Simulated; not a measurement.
# HSiGaBe, LDA: a self-consistent calculation at fixed positions

Program: an electronic-structure code (development build), plane waves with its own PAW datasets. The cell is a known structure type with other elements put in, then strained and with its atoms displaced. It was generated, and needn't be a real material.

## Input

Lengths are in Å, energies in eV and positions fractional. Keys for the starting density, mixing and convergence are left out.

```yaml
crystal:
  lattice:
    - [3.673497, -0.004565, -0.11869]
    - [-1.840702, 3.142995, 0.07961]
    - [-0.138178, 0.027242, 4.220786]
  atoms:
    - { symbol: H, position: [0.669348, 0.265649, 0.953931] }
    - { symbol: Si, position: [0.30543, 0.681922, 0.444512] }
    - { symbol: Ga, position: [0.683474, 0.278586, 0.570104] }
    - { symbol: Be, position: [0.008912, 0.982863, 0.027684] }
kpoints:
  mp_grid: { grid: [6, 6, 4], shift: [0.0, 0.0, 0.5] }
magnetization:
  spin_polarized: false
scf:
  occupations: { method: cold, width: 0.022 }
  lower_state_search: "off"
hamiltonian:
  pseudopotentials: { kind: paw }
  xc: lda
basis:
  ecutwfc: 420
```

## Result

- Free energy: -4415.2721 eV per cell, -1103.8180 eV per atom (its zero depends on the PAW datasets)
- Energy extrapolated to zero smearing: -4415.2720 eV per cell
- Valence electrons: 20
- k-points at the start of the run: 72
- Spin: not polarised

Electrons near each atom are the smooth valence density's integral over a sphere (radii in Å: H 0.66, Si 1.40, Ga 1.40, Be 1.31). The spheres may overlap, only waves up to 11 Å⁻¹ are summed, and the values aren't ionic charges.

| Atom | Electrons |
|---|---|
| H 1 | 0.63 |
| Si 2 | 4.03 |
| Ga 3 | 13.01 |
| Be 4 | 1.37 |

Long-wave Fourier components of the smooth valence density, as its integral over the cell times exp(-iG·r), in electrons:

| h k l | d, Å | Re | Im |
|---|---|---|---|
| 0 0 1 | 4.214 | -9.91 | 3.83 |
| 1 -1 0 | 3.170 | -8.82 | -4.87 |
| 1 0 0 | 3.165 | -4.05 | 7.90 |
| 0 1 0 | 3.140 | -1.74 | -8.64 |
| 1 -1 -1 | 2.613 | 4.35 | 6.46 |
| 1 0 -1 | 2.593 | 6.85 | -4.34 |
| 0 1 1 | 2.534 | 5.46 | 5.67 |
| 0 1 -1 | 2.503 | -2.15 | 6.89 |
| 1 0 1 | 2.472 | -0.43 | -7.27 |
| 1 -1 1 | 2.460 | 8.22 | 0.53 |
| 0 0 2 | 2.107 | 5.21 | -5.26 |
| 2 -1 0 | 1.834 | 5.57 | -3.56 |
| 1 -2 0 | 1.820 | 4.47 | -4.81 |
| 1 1 0 | 1.817 | 6.19 | 1.61 |

This state isn't known to be the ground state.
